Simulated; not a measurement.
# Sn2Bi4, HSE06: a self-consistent calculation at fixed positions

Program: an electronic-structure code (development build), plane waves with its own PAW datasets. The cell is a known structure type with other elements put in, at an estimated volume. It was generated, and needn't be a real material.

## Input

Lengths are in Å, energies in eV and positions fractional. Keys for the starting density, mixing and convergence are left out.

```yaml
crystal:
  lattice:
    - [6.319411, 0.0, 0.0]
    - [0.0, 6.319411, 0.0]
    - [0.0, 0.0, 4.250559]
  atoms:
    - { symbol: Sn, position: [0.0, 0.0, 0.0] }
    - { symbol: Sn, position: [0.5, 0.5, 0.5] }
    - { symbol: Bi, position: [0.307, 0.307, 0.0] }
    - { symbol: Bi, position: [0.193, 0.807, 0.5] }
    - { symbol: Bi, position: [0.693, 0.693, 0.0] }
    - { symbol: Bi, position: [0.807, 0.193, 0.5] }
kpoints:
  mp_grid: { grid: [2, 2, 3], shift: [0, 0, 0] }
magnetization:
  spin_polarized: false
scf:
  occupations: { method: fermi_dirac }
hamiltonian:
  pseudopotentials: { kind: paw }
  xc: hse06
basis:
  ecutwfc: 420
```

## Result

The hybrid ran on the mesh above. Its free energy and density were then corrected to a 3×3×4 mesh, by adding the change that a PBE run showed between the two meshes.

- Free energy: -61651.7144 eV per cell, -10275.2857 eV per atom (its zero depends on the PAW datasets)
- Valence electrons: 88
- k-points at the start of the run: 6
- Spin: not polarised

Electrons near each atom are the smooth valence density's integral over a sphere (radii in Å: Sn 1.40, Bi 1.40). The spheres may overlap, only waves up to 11 Å⁻¹ are summed, and the values aren't ionic charges.

| Atom | Electrons |
|---|---|
| Sn 1 | 12.61 |
| Sn 2 | 12.61 |
| Bi 3 | 13.00 |
| Bi 4 | 13.00 |
| Bi 5 | 13.00 |
| Bi 6 | 13.00 |

Long-wave Fourier components of the smooth valence density, as its integral over the cell times exp(-iG·r), in electrons:

| h k l | d, Å | Re | Im |
|---|---|---|---|
| 1 1 0 | 4.468 | 26.4 | 0.00 |
| 1 -1 0 | 4.468 | 26.4 | 0.00 |
| 0 1 1 | 3.527 | 5.51 | 0.00 |
| 0 1 -1 | 3.527 | 5.51 | 0.00 |
| 1 0 1 | 3.527 | 5.51 | 0.00 |
| 1 0 -1 | 3.527 | 5.51 | 0.00 |
| 0 2 0 | 3.160 | -7.96 | 0.00 |
| 2 0 0 | 3.160 | -7.96 | 0.00 |
| 1 1 1 | 3.080 | -28.5 | 0.00 |
| 1 1 -1 | 3.080 | -28.5 | 0.00 |
| 1 -1 1 | 3.080 | 28.5 | 0.00 |
| 1 -1 -1 | 3.080 | 28.5 | 0.00 |
| 1 2 0 | 2.826 | 18.1 | 0.00 |
| 1 -2 0 | 2.826 | -18.1 | 0.00 |

This state isn't known to be the ground state.
